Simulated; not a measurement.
# S4Cs2Pd3, BLYP: a self-consistent calculation at fixed positions

Program: an electronic-structure code (development build), plane waves with its own PAW datasets. The cell is strained, with displaced atoms. It was generated, and needn't be a real material.

## Input

Lengths are in Å, energies in eV and positions fractional. Keys for the starting density, mixing and convergence are left out.

```yaml
crystal:
  lattice:
    - [3.119078, 0.061462, 5.321564]
    - [3.110404, -7.052237, -0.075319]
    - [3.139288, -0.044652, -5.332037]
  atoms:
    - { symbol: S, position: [0.546633, 0.232108, 0.240816] }
    - { symbol: S, position: [0.285313, 0.234773, 0.565676] }
    - { symbol: S, position: [0.491459, 0.786038, 0.794693] }
    - { symbol: S, position: [0.813582, 0.784804, 0.495371] }
    - { symbol: Cs, position: [0.197824, 0.713296, 0.151318] }
    - { symbol: Cs, position: [0.818511, 0.351817, 0.807288] }
    - { symbol: Pd, position: [0.449283, 0.991578, 0.454795] }
    - { symbol: Pd, position: [0.016456, 0.012006, 0.494023] }
    - { symbol: Pd, position: [0.505281, 0.966466, 0.017273] }
kpoints:
  mp_grid: { grid: [4, 3, 4], shift: [0.5, 0.0, 0.0] }
magnetization:
  spin_polarized: false
scf:
  occupations: { method: fermi_dirac, width: 0.125 }
  lower_state_search: "off"
hamiltonian:
  pseudopotentials: { kind: paw }
  xc: blyp
basis:
  ecutwfc: 420
```

## Result

- Free energy: -35972.7260 eV per cell, -3996.9696 eV per atom (its zero depends on the PAW datasets)
- Energy extrapolated to zero smearing: -35972.6622 eV per cell
- Valence electrons: 96
- k-points at the start of the run: 24
- Spin: not polarised

Electrons near each atom are the smooth valence density's integral over a sphere (radii in Å: S 1.32, Cs 1.40, Pd 1.40). The spheres may overlap, only waves up to 11 Å⁻¹ are summed, and the values aren't ionic charges.

| Atom | Electrons |
|---|---|
| S 1 | 5.27 |
| S 2 | 5.29 |
| S 3 | 5.64 |
| S 4 | 5.41 |
| Cs 5 | 6.72 |
| Cs 6 | 6.70 |
| Pd 7 | 17.66 |
| Pd 8 | 17.30 |
| Pd 9 | 17.43 |

Long-wave Fourier components of the smooth valence density, as the integral over the cell of the density times exp(-iG·r), in electrons:

| h k l | d, Å | Re | Im |
|---|---|---|---|
| 0 1 0 | 7.059 | 46.5 | 4.04 |
| 1 0 -1 | 5.326 | -9.46 | -0.28 |
| 1 0 0 | 5.058 | -18.3 | -5.28 |
| 0 1 1 | 5.057 | -15.3 | -2.15 |
| 0 0 1 | 5.038 | -16.4 | -4.29 |
| 1 1 0 | 5.009 | -14.5 | -9.74 |
| 1 -1 -1 | 4.293 | -20.3 | 3.28 |
| 1 1 -1 | 4.212 | -17.0 | 0.72 |
| 1 -1 0 | 3.571 | -15.9 | -3.44 |
| 0 2 1 | 3.559 | -16.9 | 1.35 |
| 0 1 -1 | 3.540 | -16.5 | 11.3 |
| 0 2 0 | 3.530 | 20.3 | 8.34 |
| 1 2 0 | 3.519 | -13.8 | -10.7 |
| 1 1 1 | 3.129 | 1.79 | 2.76 |

This state isn't known to be the ground state.
